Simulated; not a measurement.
# Rh3BLu, a composed functional: a self-consistent calculation at fixed positions

Program: an electronic-structure code (development build), plane waves with its own PAW datasets. The cell is strained, with displaced atoms. It was generated, and needn't be a real material.

## Input

Lengths are in Å, energies in eV and positions fractional. Keys for the starting density, mixing and convergence are left out.

```yaml
crystal:
  lattice:
    - [4.291626, 0.019726, -0.037254]
    - [0.019726, 4.303903, -0.062128]
    - [-0.037254, -0.062128, 4.232158]
  atoms:
    - { symbol: Rh, position: [0.026164, 0.454571, 0.516195], spin: 1.0 }
    - { symbol: Rh, position: [0.479001, 0.000738, 0.486731], spin: 1.0 }
    - { symbol: Rh, position: [0.489837, 0.497367, 0.052407], spin: 1.0 }
    - { symbol: B, position: [0.475841, 0.485955, 0.497054] }
    - { symbol: Lu, position: [0.037683, 0.971754, 0.982308] }
kpoints:
  mp_grid: { grid: [3, 3, 3], shift: [0, 0, 0] }
magnetization:
  spin_polarized: true
scf:
  occupations: { method: fermi_dirac }
hamiltonian:
  pseudopotentials: { kind: paw }
  xc:
    exchange: hjs_pbesol
    correlation: pbesol
    exx: { coeff: 0.22, omega: 0.237 }
basis:
  ecutwfc: 420
```

## Result

The hybrid ran on the mesh above. Its free energy and density were then corrected to a 4×4×4 mesh, by adding the change that a PBEsol run showed between the two meshes.

- Free energy: -33863.2273 eV per cell, -6772.6455 eV per atom (its zero depends on the PAW datasets)
- Valence electrons: 79
- k-points at the start of the run: 14
- Spin: collinear, with every site's spin moment under 0.01 μB

Electrons near each atom are the smooth valence density's integral over a sphere (radii in Å: Rh 1.40, B 1.15, Lu 1.40). The spheres may overlap, only waves up to 11 Å⁻¹ are summed, and the values aren't ionic charges.

| Atom | Electrons |
|---|---|
| Rh 1 | 16.44 |
| Rh 2 | 16.40 |
| Rh 3 | 16.49 |
| B 4 | 3.48 |
| Lu 5 | 22.85 |

Long-wave Fourier components of the smooth valence density, as its integral over the cell times exp(-iG·r), in electrons:

| h k l | d, Å | Re | Im |
|---|---|---|---|
| 0 1 0 | 4.302 | 5.08 | -0.68 |
| 1 0 0 | 4.291 | 4.25 | -9.96 |
| 0 0 1 | 4.230 | 4.11 | -1.91 |
| 0 1 -1 | 3.061 | 7.63 | 2.58 |
| 1 1 0 | 3.052 | 7.84 | -2.50 |
| 1 0 -1 | 3.039 | 7.56 | -8.70 |
| 1 -1 0 | 3.025 | 7.44 | -3.10 |
| 1 0 1 | 2.987 | 8.07 | 6.06 |
| 0 1 1 | 2.974 | 7.36 | 9.44 |
| 1 1 -1 | 2.514 | 40.1 | 3.17 |
| 1 -1 1 | 2.470 | 38.0 | -9.80 |
| 1 -1 -1 | 2.451 | 37.1 | -6.81 |
| 1 1 1 | 2.437 | 39.6 | 0.27 |
| 0 2 0 | 2.151 | 34.3 | 8.94 |

This state isn't known to be the ground state.
